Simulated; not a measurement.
# Br5Au2Rb2Cl, r2SCANh: a self-consistent calculation at fixed positions

Program: an electronic-structure code (development build), plane waves with its own PAW datasets. The cell is a crystal's, with a point defect. It was generated, and needn't be a real material.

## Input

Lengths are in Å, energies in eV and positions fractional. Keys for the starting density, mixing and convergence are left out.

```yaml
crystal:
  lattice:
    - [0.008853, 6.965639, 0.003735]
    - [3.037988, -3.476113, 5.314671]
    - [5.134844, 3.486527, -5.30847]
  atoms:
    - { symbol: Br, position: [0.259545, 0.212019, 0.636653] }
    - { symbol: Br, position: [0.732373, 0.786722, 0.355546] }
    - { symbol: Au, position: [0.983772, 0.982833, 0.012555] }
    - { symbol: Rb, position: [0.822983, 0.265482, 0.717947] }
    - { symbol: Rb, position: [0.272857, 0.751949, 0.22289] }
    - { symbol: Au, position: [0.533002, 0.503225, 0.487133] }
    - { symbol: Br, position: [0.275233, 0.245196, 0.170109] }
    - { symbol: Br, position: [0.198783, 0.753232, 0.846466] }
    - { symbol: Br, position: [0.722931, 0.748463, 0.822569] }
    - { symbol: Cl, position: [0.820194, 0.290244, 0.168281] }
kpoints:
  mp_grid: { grid: [2, 2, 2], shift: [0, 0, 0] }
magnetization:
  spin_polarized: false
scf:
  occupations: { method: fermi_dirac, width: 0.0271 }
hamiltonian:
  pseudopotentials: { kind: paw }
  xc: r2scanh
basis:
  ecutwfc: 500
```

## Result

The hybrid ran on the mesh above. Its free energy and density were then corrected to a 3×3×3 mesh, by adding the change that an r2SCAN run showed between the two meshes.

- Free energy: -47935.9349 eV per cell, -4793.5935 eV per atom (its zero depends on the PAW datasets)
- Valence electrons: 98
- k-points at the start of the run: 8
- Spin: not polarised

Electrons near each atom are the smooth valence density's integral over a sphere (radii in Å: Br 1.40, Au 1.40, Rb 1.40, Cl 1.28). The spheres may overlap, only waves up to 11 Å⁻¹ are summed, and the values aren't ionic charges.

| Atom | Electrons |
|---|---|
| Br 1 | 6.24 |
| Br 2 | 6.39 |
| Au 3 | 18.01 |
| Rb 4 | 7.48 |
| Rb 5 | 7.46 |
| Au 6 | 18.07 |
| Br 7 | 6.18 |
| Br 8 | 6.21 |
| Br 9 | 6.19 |
| Cl 10 | 6.18 |

Long-wave Fourier components of the smooth valence density, as its integral over the cell times exp(-iG·r), in electrons:

| h k l | d, Å | Re | Im |
|---|---|---|---|
| 0 0 1 | 7.090 | 4.07 | -3.34 |
| 0 1 0 | 5.882 | 0.60 | 1.96 |
| 1 0 0 | 5.829 | 3.75 | 4.38 |
| 1 -1 1 | 5.823 | -5.50 | 0.51 |
| 0 1 -1 | 5.314 | 27.0 | 3.68 |
| 1 0 1 | 5.266 | 28.1 | -1.04 |
| 1 -1 0 | 5.252 | 28.7 | -0.50 |
| 0 1 1 | 4.010 | 29.0 | 3.83 |
| 1 -1 2 | 4.000 | 34.9 | -1.41 |
| 1 0 -1 | 3.997 | 32.6 | -6.26 |
| 0 0 2 | 3.545 | 7.65 | -4.06 |
| 1 1 0 | 3.526 | 26.9 | -5.71 |
| 1 -2 1 | 3.519 | 28.4 | -5.57 |
| 0 1 -2 | 3.499 | 20.2 | 4.95 |

This state isn't known to be the ground state.
